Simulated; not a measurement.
# S8Tl6Au2, r2SCAN: a self-consistent calculation at fixed positions

Program: an electronic-structure code (development build), plane waves with its own PAW datasets. The cell is a known structure type with other elements put in, then strained and with its atoms displaced. It was generated, and needn't be a real material.

## Input

Lengths are in Å, energies in eV and positions fractional. Keys for the starting density, mixing and convergence are left out.

```yaml
crystal:
  lattice:
    - [6.245535, -0.143774, 0.091784]
    - [-1.66373, 6.13151, 0.032963]
    - [-1.513901, -1.231983, 10.724082]
  atoms:
    - { symbol: S, position: [0.507174, 0.030408, 0.058309] }
    - { symbol: Tl, position: [0.014634, 0.941808, 0.484722] }
    - { symbol: Au, position: [0.80285, 0.247029, 0.745993] }
    - { symbol: S, position: [0.992504, 0.441427, 0.602412] }
    - { symbol: Tl, position: [0.533696, 0.498042, 0.989815] }
    - { symbol: Tl, position: [0.483226, 0.523386, 0.504056] }
    - { symbol: S, position: [0.079553, 0.186815, 0.255707] }
    - { symbol: S, position: [0.800109, 0.908601, 0.718336] }
    - { symbol: Tl, position: [0.992871, 0.961262, 0.005152] }
    - { symbol: Au, position: [0.703268, 0.236145, 0.245772] }
    - { symbol: S, position: [0.562554, 0.0819, 0.3946] }
    - { symbol: S, position: [0.053651, 0.433317, 0.920336] }
    - { symbol: S, position: [0.724917, 0.611511, 0.269256] }
    - { symbol: Tl, position: [0.252736, 0.688646, 0.209383] }
    - { symbol: S, position: [0.453691, 0.306608, 0.701727] }
    - { symbol: Tl, position: [0.324212, 0.802679, 0.782641] }
kpoints:
  mp_grid: { grid: [3, 3, 2], shift: [0.0, 0.0, 0.0] }
magnetization:
  spin_polarized: false
scf:
  occupations: { method: fermi_dirac }
  lower_state_search: "off"
hamiltonian:
  pseudopotentials: { kind: paw }
  xc: r2scan
basis:
  ecutwfc: 500
```

## Result

- Free energy: -102323.4314 eV per cell, -6395.2145 eV per atom (its zero depends on the PAW datasets)
- Energy extrapolated to zero smearing: -102323.2073 eV per cell
- Valence electrons: 164
- k-points at the start of the run: 10
- Spin: not polarised

Electrons near each atom are the smooth valence density's integral over a sphere (radii in Å: S 1.32, Tl 1.40, Au 1.40). The spheres may overlap, only waves up to 11 Å⁻¹ are summed, and the values aren't ionic charges.

| Atom | Electrons |
|---|---|
| S 1 | 5.25 |
| Tl 2 | 11.13 |
| Au 3 | 18.27 |
| S 4 | 5.20 |
| Tl 5 | 11.17 |
| Tl 6 | 11.17 |
| S 7 | 5.15 |
| S 8 | 5.40 |
| Tl 9 | 11.16 |
| Au 10 | 18.20 |
| S 11 | 5.42 |
| S 12 | 5.26 |
| S 13 | 5.22 |
| Tl 14 | 11.14 |
| S 15 | 5.27 |
| Tl 16 | 11.15 |

Long-wave Fourier components of the smooth valence density, as its integral over the cell times exp(-iG·r), in electrons:

| h k l | d, Å | Re | Im |
|---|---|---|---|
| 0 0 1 | 10.757 | 3.21 | -0.07 |
| 0 1 0 | 6.057 | 0.86 | -15.4 |
| 1 0 0 | 5.925 | -3.66 | 18.1 |
| 1 0 -1 | 5.547 | -0.94 | -9.87 |
| 0 1 -1 | 5.538 | 0.25 | 3.90 |
| 0 0 2 | 5.378 | -18.4 | -2.62 |
| 0 1 1 | 5.051 | 1.63 | 1.81 |
| 1 -1 0 | 5.044 | -14.2 | 3.73 |
| 1 0 1 | 4.894 | -0.68 | 2.75 |
| 1 -1 -1 | 4.632 | 3.16 | 1.98 |
| 1 -1 1 | 4.505 | -13.8 | -0.27 |
| 1 0 -2 | 4.311 | 1.87 | -15.5 |
| 0 1 -2 | 4.255 | -0.41 | 17.2 |
| 0 1 2 | 3.823 | -3.19 | 22.3 |

This state isn't known to be the ground state.
